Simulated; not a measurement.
# Ti2Te2O6, PBE: a self-consistent calculation at fixed positions

Program: an electronic-structure code (development build), plane waves with its own PAW datasets. The cell is a known structure type with other elements put in, at an estimated volume. It was generated, and needn't be a real material.

## Input

Lengths are in Å, energies in eV and positions fractional. Keys for the starting density, mixing and convergence are left out.

```yaml
crystal:
  lattice:
    - [5.61815391, 0.0, 0.0]
    - [-2.80907695, 4.86546783, 0.0]
    - [0.0, -3.24364184, 5.8651065]
  atoms:
    - { symbol: Ti, position: [0.0, 0.0, 0.0] }
    - { symbol: Ti, position: [0.5, 0.0, 0.5] }
    - { symbol: Te, position: [0.25, 0.5, 0.75] }
    - { symbol: Te, position: [0.75, 0.5, 0.25] }
    - { symbol: O, position: [0.54838, 0.5, 0.75] }
    - { symbol: O, position: [0.25, 0.79838, 0.75] }
    - { symbol: O, position: [0.95162, 0.20162, 0.75] }
    - { symbol: O, position: [0.45162, 0.5, 0.25] }
    - { symbol: O, position: [0.75, 0.20162, 0.25] }
    - { symbol: O, position: [0.04838, 0.79838, 0.25] }
kpoints:
  mp_grid: { grid: [4, 4, 3], shift: [0.0, 0.5, 0.5] }
magnetization:
  spin_polarized: false
scf:
  occupations: { method: fermi_dirac }
hamiltonian:
  pseudopotentials: { kind: paw }
  xc: pbe
basis:
  ecutwfc: 420
```

## Result

- Free energy: -22347.6394 eV per cell, -2234.7639 eV per atom (its zero depends on the PAW datasets)
- Energy extrapolated to zero smearing: -22347.3464 eV per cell
- Valence electrons: 92
- k-points at the start of the run: 16
- Spin: not polarised

Electrons near each atom are the smooth valence density's integral over a sphere (radii in Å: Ti 1.40, Te 1.40, O 0.95). The spheres may overlap, only waves up to 11 Å⁻¹ are summed, and the values aren't ionic charges.

| Atom | Electrons |
|---|---|
| Ti 1 | 10.36 |
| Ti 2 | 10.36 |
| Te 3 | 16.53 |
| Te 4 | 16.53 |
| O 5 | 5.87 |
| O 6 | 5.87 |
| O 7 | 5.87 |
| O 8 | 5.87 |
| O 9 | 5.87 |
| O 10 | 5.87 |

Long-wave Fourier components of the smooth valence density, as its integral over the cell times exp(-iG·r), in electrons:

| h k l | d, Å | Re | Im |
|---|---|---|---|
| 0 1 0 | 4.258 | -9.79 | 0.00 |
| 1 -1 1 | 4.258 | -9.79 | 0.00 |
| 1 0 -1 | 4.258 | -9.79 | 0.00 |
| 0 1 -2 | 3.263 | 38.7 | 0.00 |
| 1 0 1 | 3.263 | 38.7 | 0.00 |
| 1 -1 -1 | 3.263 | 38.7 | 0.00 |
| 0 0 2 | 2.933 | -30.2 | 0.00 |
| 1 -2 1 | 2.809 | 19.2 | 0.00 |
| 1 1 -1 | 2.809 | 19.2 | 0.00 |
| 2 -1 0 | 2.809 | 19.2 | 0.00 |
| 1 -2 0 | 2.534 | -19.7 | 0.00 |
| 2 -1 -1 | 2.534 | 19.7 | 0.00 |
| 1 1 0 | 2.534 | 19.7 | 0.00 |
| 1 1 -2 | 2.534 | -19.7 | 0.00 |

This state isn't known to be the ground state.
